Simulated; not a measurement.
# Te2Ho2, PBE: a self-consistent calculation at fixed positions

Program: an electronic-structure code (development build), plane waves with its own PAW datasets. The cell matches entry 1539383 of the Crystallography Open Database, at 0.991 times its volume per atom.

## Input

Lengths are in Å, energies in eV and positions fractional. Keys for the starting density, mixing and convergence are left out.

```yaml
crystal:
  lattice:
    - [3.03562938, 6.07125876, 3.03562938]
    - [3.03562938, 0.0, 3.03562938]
    - [-3.03562938, 0.0, 3.03562938]
  atoms:
    - { symbol: Te, position: [0.0, 0.5, 0.5] }
    - { symbol: Te, position: [0.5, 0.5, 0.0] }
    - { symbol: Ho, position: [0.0, 0.0, 0.0], spin: 4.0 }
    - { symbol: Ho, position: [0.5, 0.0, 0.5], spin: 4.0 }
kpoints:
  mp_grid: { grid: [3, 5, 4], shift: [0.5, 0.0, 0.0] }
magnetization:
  spin_polarized: true
scf:
  occupations: { method: fermi_dirac, width: 0.0735 }
hamiltonian:
  pseudopotentials: { kind: paw }
  xc: pbe
basis:
  ecutwfc: 420
```

## Result

- Free energy: -36604.5259 eV per cell, -9151.1315 eV per atom (its zero depends on the PAW datasets)
- Energy extrapolated to zero smearing: -36604.4631 eV per cell
- Valence electrons: 74
- k-points at the start of the run: 31 (the crystal's symmetry wasn't imposed)
- Spin: collinear
- Total spin moment of the cell: about 6.7 μB

Electrons near each atom are the smooth valence density's integral over a sphere (radii in Å: Te 1.40, Ho 1.40). The spheres may overlap, only waves up to 11 Å⁻¹ are summed, and the values aren't ionic charges. The spin moments are the program's own, from other spheres that don't overlap.

| Atom | Electrons | Spin moment, μB |
|---|---|---|
| Te 1 | 14.34 | -0.01 |
| Te 2 | 14.34 | -0.01 |
| Ho 3 | 18.97 | 3.35 |
| Ho 4 | 18.97 | 3.35 |

Long-wave Fourier components of the smooth valence density, as its integral over the cell times exp(-iG·r), in electrons:

| h k l | d, Å | Re | Im |
|---|---|---|---|
| 0 1 0 | 3.505 | 8.47 | 0.00 |
| 1 0 1 | 3.505 | 8.47 | 0.00 |
| 1 0 -1 | 3.505 | 8.47 | 0.00 |
| 2 1 0 | 3.505 | 8.45 | 0.00 |
| 1 1 -1 | 3.036 | 46.4 | 0.00 |
| 1 1 1 | 3.036 | 46.4 | 0.00 |
| 2 0 0 | 3.036 | 46.3 | 0.00 |
| 1 -1 1 | 2.147 | 33.5 | 0.00 |
| 2 2 0 | 2.147 | 33.5 | 0.00 |
| 0 0 2 | 2.147 | 33.5 | 0.00 |
| 1 -1 -1 | 2.147 | 33.5 | 0.00 |
| 3 1 1 | 2.147 | 33.5 | 0.00 |
| 3 1 -1 | 2.147 | 33.5 | 0.00 |
| 1 2 -1 | 1.831 | 6.39 | 0.00 |

This state isn't known to be the ground state. An open f shell has many self-consistent states, and a run often ends in a higher one.
